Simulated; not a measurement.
# Sr2MoVO6, a composed functional: a self-consistent calculation at fixed positions

Program: an electronic-structure code (development build), plane waves with its own PAW datasets. The cell is a known structure type with other elements put in, at an estimated volume. It was generated, and needn't be a real material.

## Input

Lengths are in Å, energies in eV and positions fractional. Keys for the starting density, mixing and convergence are left out.

```yaml
crystal:
  lattice:
    - [-0.00147524, 5.62669532, 0.0]
    - [5.62535216, 0.0, 0.0]
    - [2.81263544, 2.81180739, -4.00207815]
  atoms:
    - { symbol: Sr, position: [0.25154, 0.7515, 0.4998] }
    - { symbol: Sr, position: [0.74846, 0.2485, 0.5002] }
    - { symbol: Mo, position: [0.0, 0.0, 0.0] }
    - { symbol: V, position: [0.5, 0.5, 0.0] }
    - { symbol: O, position: [0.23148, 0.2408, 0.50606] }
    - { symbol: O, position: [0.76852, 0.7592, 0.49394] }
    - { symbol: O, position: [0.2188, 0.25862, 0.01536] }
    - { symbol: O, position: [0.7812, 0.74138, 0.98464] }
    - { symbol: O, position: [0.26686, 0.77728, 0.0164] }
    - { symbol: O, position: [0.73314, 0.22272, 0.9836] }
kpoints:
  mp_grid: { grid: [4, 4, 5], shift: [0.0, 0.0, 0.5] }
magnetization:
  spin_polarized: false
scf:
  occupations: { method: fermi_dirac }
  lower_state_search: "off"
hamiltonian:
  pseudopotentials: { kind: paw }
  xc: { exchange: { rpw86: 0.32, b88: 0.68 }, correlation: pbe }
basis:
  ecutwfc: 420
```

## Result

- Free energy: -18464.6642 eV per cell, -1846.4664 eV per atom (its zero depends on the PAW datasets)
- Energy extrapolated to zero smearing: -18464.5879 eV per cell
- Valence electrons: 83
- k-points at the start of the run: 42
- Spin: not polarised

Electrons near each atom are the smooth valence density's integral over a sphere (radii in Å: Sr 1.40, Mo 1.40, V 1.40, O 0.95). The spheres may overlap, only waves up to 11 Å⁻¹ are summed, and the values aren't ionic charges.

| Atom | Electrons |
|---|---|
| Sr 1 | 8.03 |
| Sr 2 | 8.03 |
| Mo 3 | 13.46 |
| V 4 | 12.65 |
| O 5 | 5.71 |
| O 6 | 5.71 |
| O 7 | 5.72 |
| O 8 | 5.72 |
| O 9 | 5.72 |
| O 10 | 5.72 |

Long-wave Fourier components of the smooth valence density, as its integral over the cell times exp(-iG·r), in electrons:

| h k l | d, Å | Re | Im |
|---|---|---|---|
| 1 0 0 | 4.604 | 2.11 | 0.00 |
| 0 1 1 | 4.603 | 1.00 | 0.00 |
| 1 0 1 | 4.602 | -1.89 | 0.00 |
| 0 1 0 | 4.602 | 2.03 | 0.00 |
| 0 0 1 | 4.002 | 17.3 | 0.00 |
| 1 -1 0 | 3.979 | 17.0 | 0.00 |
| 1 1 1 | 3.978 | 16.5 | 0.00 |
| 1 -1 -1 | 2.822 | 14.5 | 0.00 |
| 1 1 0 | 2.821 | 14.8 | 0.00 |
| 1 -1 1 | 2.821 | 14.8 | 0.00 |
| 1 1 2 | 2.821 | 13.9 | 0.00 |
| 2 0 1 | 2.813 | 15.5 | 0.00 |
| 0 2 1 | 2.813 | 15.8 | 0.00 |
| 1 0 -1 | 2.411 | -0.02 | 0.00 |

This state isn't known to be the ground state.
